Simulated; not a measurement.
# F6NaTl2Ni, r2SCAN +U: a self-consistent calculation at fixed positions

Program: an electronic-structure code (development build), plane waves with its own PAW datasets. The cell is a known structure type with other elements put in, then strained and with its atoms displaced. It was generated, and needn't be a real material.

## Input

Lengths are in Å, energies in eV and positions fractional. Keys for the starting density, mixing and convergence are left out.

```yaml
crystal:
  lattice:
    - [-0.066252, 4.175823, 4.13471]
    - [4.113748, -0.09184, 4.160299]
    - [4.07251, 4.160172, -0.050602]
  atoms:
    - { symbol: F, position: [0.745447, 0.244958, 0.223047] }
    - { symbol: F, position: [0.191629, 0.764161, 0.264654] }
    - { symbol: F, position: [0.21251, 0.7799, 0.745923] }
    - { symbol: F, position: [0.792158, 0.215274, 0.802726] }
    - { symbol: F, position: [0.274522, 0.217611, 0.758977] }
    - { symbol: F, position: [0.744683, 0.760404, 0.19465] }
    - { symbol: Na, position: [0.513178, 0.506983, 0.508223] }
    - { symbol: Tl, position: [0.241817, 0.247787, 0.249326] }
    - { symbol: Tl, position: [0.735091, 0.78563, 0.731752] }
    - { symbol: Ni, position: [0.99726, 0.96803, 0.041228] }
kpoints:
  mp_grid: { grid: [4, 4, 4], shift: [0.5, 0.5, 0.0] }
magnetization:
  spin_polarized: true
scf:
  occupations: { method: fermi_dirac }
hamiltonian:
  pseudopotentials: { kind: paw }
  xc: r2scan
  hubbard:
    projectors: all-electron-ortho-atomic
    sites:
      - { species: Ni, l: d, u_eff: 1.88 }
      - { species: F, l: p, u_eff: 0.0 }
    v: [{ species: [Ni, F], l: [d, p], v: 0.68, r_cut: 2.114 }]
basis:
  ecutwfc: 500
```

## Result

- Free energy: -35113.2689 eV per cell, -3511.3269 eV per atom (its zero depends on the PAW datasets)
- Energy extrapolated to zero smearing: -35113.2296 eV per cell
- Valence electrons: 95
- k-points at the start of the run: 32
- Spin: collinear
- Total spin moment of the cell: about 1.1 μB

Electrons near each atom are the smooth valence density's integral over a sphere (radii in Å: F 0.96, Na 1.40, Tl 1.40, Ni 1.38). The spheres may overlap, only waves up to 11 Å⁻¹ are summed, and the values aren't ionic charges. The spin moments are the program's own, from other spheres that don't overlap.

| Atom | Electrons | Spin moment, μB |
|---|---|---|
| F 1 | 6.70 | 0.01 |
| F 2 | 6.75 | -0.03 |
| F 3 | 6.70 | 0.01 |
| F 4 | 6.69 | -0.05 |
| F 5 | 6.69 | 0.03 |
| F 6 | 6.72 | 0.06 |
| Na 7 | 8.58 | 0.00 |
| Tl 8 | 11.11 | 0.00 |
| Tl 9 | 11.11 | 0.00 |
| Ni 10 | 18.15 | 1.04 |

Long-wave Fourier components of the smooth valence density, as its integral over the cell times exp(-iG·r), in electrons:

| h k l | d, Å | Re | Im |
|---|---|---|---|
| 0 1 0 | 4.876 | 15.0 | 3.29 |
| 1 0 0 | 4.838 | 11.6 | 1.29 |
| 0 0 1 | 4.812 | 11.3 | -3.43 |
| 1 1 1 | 4.736 | 9.63 | 0.20 |
| 1 0 1 | 4.212 | 17.1 | -1.31 |
| 1 1 0 | 4.172 | 16.1 | 4.86 |
| 0 1 1 | 4.125 | 16.5 | -0.19 |
| 0 1 -1 | 2.992 | 22.3 | -0.29 |
| 1 -1 0 | 2.986 | 23.5 | -3.75 |
| 1 0 -1 | 2.943 | 21.8 | 8.20 |
| 2 1 1 | 2.938 | 24.1 | 1.83 |
| 1 2 1 | 2.924 | 22.2 | -3.89 |
| 1 1 2 | 2.910 | 22.2 | -0.81 |
| 1 -1 1 | 2.563 | 2.82 | -3.53 |

This state isn't known to be the ground state.
